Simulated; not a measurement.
# AgMgAsGeLa2I2, a composed functional: a self-consistent calculation at fixed positions

Program: an electronic-structure code (development build), plane waves with its own PAW datasets. The cell is a stack of two films. It was generated, and needn't be a real material.

## Input

Lengths are in Å, energies in eV and positions fractional. Keys for the starting density, mixing and convergence are left out.

```yaml
crystal:
  lattice:
    - [4.474252, 0.041962, 0.196912]
    - [2.273465, 3.813112, 0.045332]
    - [0.677499, -0.211057, 15.372139]
  atoms:
    - { symbol: Ag, position: [0.227387, 0.057925, 0.111392] }
    - { symbol: Mg, position: [0.906907, 0.730831, 0.057699] }
    - { symbol: As, position: [0.554461, 0.415455, 0.180902] }
    - { symbol: Ge, position: [0.203565, 0.007928, 0.310374] }
    - { symbol: La, position: [0.534956, 0.322269, 0.430812] }
    - { symbol: La, position: [0.522726, 0.346416, 0.933643] }
    - { symbol: I, position: [0.887763, 0.634186, 0.571415] }
    - { symbol: I, position: [0.189055, 0.003299, 0.792618] }
kpoints:
  mp_grid: { grid: [5, 5, 2], shift: [0.0, 0.5, 0.0] }
magnetization:
  spin_polarized: false
scf:
  occupations: { method: cold, width: 0.0841 }
  lower_state_search: "off"
hamiltonian:
  pseudopotentials: { kind: paw }
  xc: { exchange: r2scan, correlation: pbe }
basis:
  ecutwfc: 500
```

## Result

- Free energy: -46283.7551 eV per cell, -5785.4694 eV per atom (its zero depends on the PAW datasets)
- Energy extrapolated to zero smearing: -46283.7549 eV per cell
- Valence electrons: 114
- k-points at the start of the run: 26
- Spin: not polarised

Electrons near each atom are the smooth valence density's integral over a sphere (radii in Å: Ag 1.40, Mg 1.40, As 1.40, Ge 1.40, La 1.40, I 1.40). The spheres may overlap, only waves up to 11 Å⁻¹ are summed, and the values aren't ionic charges.

| Atom | Electrons |
|---|---|
| Ag 1 | 18.17 |
| Mg 2 | 9.09 |
| As 3 | 13.85 |
| Ge 4 | 12.67 |
| La 5 | 8.13 |
| La 6 | 8.14 |
| I 7 | 15.13 |
| I 8 | 15.12 |

Long-wave Fourier components of the smooth valence density, as its integral over the cell times exp(-iG·r), in electrons:

| h k l | d, Å | Re | Im |
|---|---|---|---|
| 0 0 1 | 15.323 | 14.1 | -18.6 |
| 0 0 2 | 7.661 | -0.31 | -15.8 |
| 0 0 3 | 5.108 | -18.1 | -9.38 |
| 1 1 0 | 3.880 | 5.17 | -18.0 |
| 0 0 4 | 3.831 | -12.4 | -23.7 |
| 1 1 1 | 3.818 | 4.26 | -15.0 |
| 1 0 0 | 3.810 | 3.95 | -18.0 |
| 0 1 0 | 3.790 | 12.1 | -4.35 |
| 1 0 1 | 3.778 | -11.4 | -0.23 |
| 1 1 -1 | 3.707 | 13.1 | 4.50 |
| 0 1 -1 | 3.705 | 21.1 | -5.00 |
| 0 1 1 | 3.655 | 0.74 | -8.20 |
| 1 0 -1 | 3.622 | 1.26 | -22.8 |
| 1 1 2 | 3.551 | -19.5 | 39.0 |

This state isn't known to be the ground state.
